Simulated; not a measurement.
# PbCsBr3, PBEsol: a self-consistent calculation at fixed positions

Program: an electronic-structure code (development build), plane waves with its own PAW datasets. The cell is strained, with displaced atoms. It was generated, and needn't be a real material.

## Input

Lengths are in Å, energies in eV and positions fractional. Keys for the starting density, mixing and convergence are left out.

```yaml
crystal:
  lattice:
    - [5.616835, -0.069277, 0.092103]
    - [-0.069277, 5.688258, 0.093657]
    - [0.092103, 0.093657, 5.589635]
  atoms:
    - { symbol: Pb, position: [0.499226, 0.520024, 0.524677] }
    - { symbol: Cs, position: [0.011893, 0.979542, 0.987885] }
    - { symbol: Br, position: [0.980744, 0.510093, 0.521651] }
    - { symbol: Br, position: [0.516704, 0.999771, 0.472004] }
    - { symbol: Br, position: [0.51318, 0.527786, 0.987535] }
kpoints:
  mp_grid: { grid: [3, 3, 3], shift: [0.0, 0.5, 0.0] }
magnetization:
  spin_polarized: false
scf:
  occupations: { method: gaussian, width: 0.0266 }
  lower_state_search: "off"
hamiltonian:
  pseudopotentials: { kind: paw }
  xc: pbesol
basis:
  ecutwfc: 420
```

## Result

- Free energy: -25556.0883 eV per cell, -5111.2177 eV per atom (its zero depends on the PAW datasets)
- Energy extrapolated to zero smearing: -25556.0883 eV per cell
- Valence electrons: 44
- k-points at the start of the run: 14
- Spin: not polarised

Electrons near each atom are the smooth valence density's integral over a sphere (radii in Å: Pb 1.40, Cs 1.40, Br 1.40). The spheres may overlap, only waves up to 11 Å⁻¹ are summed, and the values aren't ionic charges.

| Atom | Electrons |
|---|---|
| Pb 1 | 12.05 |
| Cs 2 | 6.67 |
| Br 3 | 6.12 |
| Br 4 | 6.11 |
| Br 5 | 6.14 |

Long-wave Fourier components of the smooth valence density, as its integral over the cell times exp(-iG·r), in electrons:

| h k l | d, Å | Re | Im |
|---|---|---|---|
| 0 1 0 | 5.684 | -10.4 | 3.56 |
| 1 0 0 | 5.613 | -10.5 | 1.17 |
| 0 0 1 | 5.585 | -10.3 | 2.40 |
| 0 1 1 | 4.053 | 9.38 | -2.88 |
| 1 -1 0 | 4.046 | 9.74 | 0.36 |
| 1 0 1 | 4.027 | 9.70 | -0.99 |
| 1 1 0 | 3.945 | 9.47 | -1.74 |
| 0 1 -1 | 3.918 | 9.80 | 2.61 |
| 1 0 -1 | 3.894 | 9.45 | -0.76 |
| 1 1 1 | 3.296 | 5.73 | 2.04 |
| 1 -1 1 | 3.276 | 5.35 | 0.70 |
| 1 -1 -1 | 3.276 | 5.31 | -3.09 |
| 1 1 -1 | 3.153 | 4.49 | -1.64 |
| 0 2 0 | 2.842 | 17.0 | -2.24 |

This state isn't known to be the ground state.
